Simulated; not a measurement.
# Ba2F2Na2SnSb, PBE: a self-consistent calculation at fixed positions

Program: an electronic-structure code (development build), plane waves with its own PAW datasets. The cell is a stack of two films. It was generated, and needn't be a real material.

## Input

Lengths are in Å, energies in eV and positions fractional. Keys for the starting density, mixing and convergence are left out.

```yaml
crystal:
  lattice:
    - [4.276068, -0.065606, -0.092158]
    - [0.065606, -4.353255, 0.082546]
    - [-0.241018, -0.21588, 11.088346]
  atoms:
    - { symbol: Ba, position: [0.456513, 0.376317, 0.194033] }
    - { symbol: Ba, position: [0.973918, 0.846573, 0.553082] }
    - { symbol: F, position: [0.467787, 0.843131, 0.064996] }
    - { symbol: F, position: [0.959528, 0.336149, 0.070773] }
    - { symbol: Na, position: [0.481602, 0.358693, 0.460715] }
    - { symbol: Na, position: [0.936051, 0.8609, 0.279293] }
    - { symbol: Sn, position: [0.184365, 0.31248, 0.809869] }
    - { symbol: Sb, position: [0.653493, 0.811697, 0.803635] }
kpoints:
  mp_grid: { grid: [4, 4, 2], shift: [0.5, 0.5, 0.0] }
magnetization:
  spin_polarized: false
scf:
  occupations: { method: fermi_dirac }
  lower_state_search: "off"
hamiltonian:
  pseudopotentials: { kind: paw }
  xc: pbe
basis:
  ecutwfc: 420
```

## Result

- Free energy: -28998.1005 eV per cell, -3624.7626 eV per atom (its zero depends on the PAW datasets)
- Energy extrapolated to zero smearing: -28998.0020 eV per cell
- Valence electrons: 81
- k-points at the start of the run: 16
- Spin: not polarised

Electrons near each atom are the smooth valence density's integral over a sphere (radii in Å: Ba 1.40, F 0.96, Na 1.40, Sn 1.40, Sb 1.40). The spheres may overlap, only waves up to 11 Å⁻¹ are summed, and the values aren't ionic charges.

| Atom | Electrons |
|---|---|
| Ba 1 | 7.44 |
| Ba 2 | 7.48 |
| F 3 | 6.65 |
| F 4 | 6.65 |
| Na 5 | 8.44 |
| Na 6 | 8.35 |
| Sn 7 | 12.11 |
| Sb 8 | 13.07 |

Long-wave Fourier components of the smooth valence density, as its integral over the cell times exp(-iG·r), in electrons:

| h k l | d, Å | Re | Im |
|---|---|---|---|
| 0 0 1 | 11.074 | 6.78 | 4.00 |
| 0 0 2 | 5.537 | -9.67 | 3.69 |
| 0 1 0 | 4.349 | -0.22 | 1.31 |
| 1 0 0 | 4.271 | -2.80 | 1.55 |
| 0 1 1 | 4.104 | -2.27 | 0.44 |
| 1 0 -1 | 4.046 | -2.81 | -0.44 |
| 0 1 -1 | 3.995 | 1.68 | -2.17 |
| 1 0 1 | 3.928 | -0.10 | -1.89 |
| 0 0 3 | 3.691 | -21.6 | -14.0 |
| 0 1 2 | 3.488 | -3.25 | -5.49 |
| 1 0 -2 | 3.457 | -4.09 | 0.19 |
| 0 1 -2 | 3.357 | -4.41 | -5.47 |
| 1 0 2 | 3.312 | -4.39 | -4.11 |
| 1 1 0 | 3.097 | -12.0 | 5.64 |

This state isn't known to be the ground state.
